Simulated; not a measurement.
# La2Fe2P2F2, a composed functional: a self-consistent calculation at fixed positions

Program: an electronic-structure code (development build), plane waves with its own PAW datasets. The cell is a known structure type with other elements put in, then strained and with its atoms displaced. It was generated, and needn't be a real material.

## Input

Lengths are in Å, energies in eV and positions fractional. Keys for the starting density, mixing and convergence are left out.

```yaml
crystal:
  lattice:
    - [4.054684, 0.002138, -0.013504]
    - [0.002138, 4.044791, 0.001055]
    - [-0.029251, 0.002284, 8.781393]
  atoms:
    - { symbol: La, position: [0.245926, 0.260042, 0.14196] }
    - { symbol: La, position: [0.752055, 0.746368, 0.858445] }
    - { symbol: Fe, position: [0.762397, 0.253763, 0.507107] }
    - { symbol: Fe, position: [0.252725, 0.754316, 0.495216] }
    - { symbol: P, position: [0.251532, 0.238258, 0.65606] }
    - { symbol: P, position: [0.742847, 0.753966, 0.34477] }
    - { symbol: F, position: [0.765161, 0.238789, 0.999697] }
    - { symbol: F, position: [0.249474, 0.752447, 0.996412] }
kpoints:
  mp_grid: { grid: [5, 5, 2], shift: [0.0, 0.5, 0.5] }
magnetization:
  spin_polarized: false
scf:
  occupations: { method: gaussian, width: 0.0352 }
  lower_state_search: "off"
hamiltonian:
  pseudopotentials: { kind: paw }
  xc: { exchange: slater, correlation: pbe }
basis:
  ecutwfc: 420
```

## Result

- Free energy: -23804.5406 eV per cell, -2975.5676 eV per atom (its zero depends on the PAW datasets)
- Energy extrapolated to zero smearing: -23804.5348 eV per cell
- Valence electrons: 78
- k-points at the start of the run: 25
- Spin: not polarised

Electrons near each atom are the smooth valence density's integral over a sphere (radii in Å: La 1.40, Fe 1.40, P 1.39, F 0.96). The spheres may overlap, only waves up to 11 Å⁻¹ are summed, and the values aren't ionic charges.

| Atom | Electrons |
|---|---|
| La 1 | 8.23 |
| La 2 | 8.24 |
| Fe 3 | 15.58 |
| Fe 4 | 15.59 |
| P 5 | 4.47 |
| P 6 | 4.45 |
| F 7 | 6.74 |
| F 8 | 6.74 |

Long-wave Fourier components of the smooth valence density, as its integral over the cell times exp(-iG·r), in electrons:

| h k l | d, Å | Re | Im |
|---|---|---|---|
| 0 0 1 | 8.781 | -10.2 | 0.39 |
| 0 0 2 | 4.391 | 34.0 | -0.07 |
| 1 0 0 | 4.055 | 1.47 | -0.06 |
| 0 1 0 | 4.045 | 0.33 | 0.03 |
| 1 0 -1 | 3.691 | 5.03 | -0.04 |
| 0 1 1 | 3.675 | -3.31 | 0.27 |
| 0 1 -1 | 3.673 | 3.37 | -0.24 |
| 1 0 1 | 3.672 | -4.98 | 0.09 |
| 1 0 -2 | 2.989 | 10.1 | 0.16 |
| 0 1 2 | 2.976 | -12.1 | 0.20 |
| 0 1 -2 | 2.974 | 13.1 | -0.06 |
| 1 0 2 | 2.969 | -7.49 | -0.24 |
| 0 0 3 | 2.927 | -15.3 | 0.88 |
| 1 1 0 | 2.865 | 22.2 | -1.86 |

This state isn't known to be the ground state.
